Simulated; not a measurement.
# S2Au4, PBE: a self-consistent calculation at fixed positions

Program: an electronic-structure code (development build), plane waves with its own PAW datasets. The cell is strained, with displaced atoms. It was generated, and needn't be a real material.

## Input

Lengths are in Å, energies in eV and positions fractional. Keys for the starting density, mixing and convergence are left out.

```yaml
crystal:
  lattice:
    - [5.193879, -0.063194, -0.093468]
    - [-0.063194, 5.252891, -0.052754]
    - [-0.093468, -0.052754, 5.056267]
  atoms:
    - { symbol: S, position: [0.981157, 0.97107, 0.957545] }
    - { symbol: S, position: [0.502985, 0.481637, 0.52318] }
    - { symbol: Au, position: [0.22164, 0.201276, 0.241658] }
    - { symbol: Au, position: [0.236757, 0.763009, 0.761851] }
    - { symbol: Au, position: [0.729346, 0.733216, 0.275122] }
    - { symbol: Au, position: [0.791944, 0.224564, 0.733851] }
kpoints:
  mp_grid: { grid: [4, 4, 4], shift: [0.5, 0.0, 0.0] }
magnetization:
  spin_polarized: false
scf:
  occupations: { method: fermi_dirac }
  lower_state_search: "off"
hamiltonian:
  pseudopotentials: { kind: paw }
  xc: pbe
basis:
  ecutwfc: 420
```

## Result

- Free energy: -54400.0899 eV per cell, -9066.6817 eV per atom (its zero depends on the PAW datasets)
- Energy extrapolated to zero smearing: -54400.0899 eV per cell
- Valence electrons: 88
- k-points at the start of the run: 32
- Spin: not polarised

Electrons near each atom are the smooth valence density's integral over a sphere (radii in Å: S 1.32, Au 1.40). The spheres may overlap, only waves up to 11 Å⁻¹ are summed, and the values aren't ionic charges.

| Atom | Electrons |
|---|---|
| S 1 | 6.64 |
| S 2 | 5.75 |
| Au 3 | 17.93 |
| Au 4 | 18.17 |
| Au 5 | 17.92 |
| Au 6 | 18.23 |

Long-wave Fourier components of the smooth valence density, as the integral over the cell of the density times exp(-iG·r), in electrons:

| h k l | d, Å | Re | Im |
|---|---|---|---|
| 0 1 0 | 5.251 | 6.95 | 1.10 |
| 1 0 0 | 5.190 | 6.21 | 0.23 |
| 0 0 1 | 5.053 | -2.16 | 1.85 |
| 1 -1 0 | 3.738 | 8.14 | 1.28 |
| 1 0 -1 | 3.689 | 6.40 | -9.28 |
| 0 1 -1 | 3.680 | 6.65 | -0.50 |
| 1 1 0 | 3.646 | 8.33 | -9.56 |
| 0 1 1 | 3.603 | 6.77 | 1.48 |
| 1 0 1 | 3.556 | 6.69 | -0.46 |
| 1 -1 -1 | 3.022 | 2.88 | 43.9 |
| 1 1 -1 | 3.015 | 8.13 | -45.3 |
| 1 -1 1 | 2.989 | -5.05 | -44.6 |
| 1 1 1 | 2.901 | -6.29 | 45.2 |
| 0 2 0 | 2.625 | -34.5 | -8.51 |

This state isn't known to be the ground state.
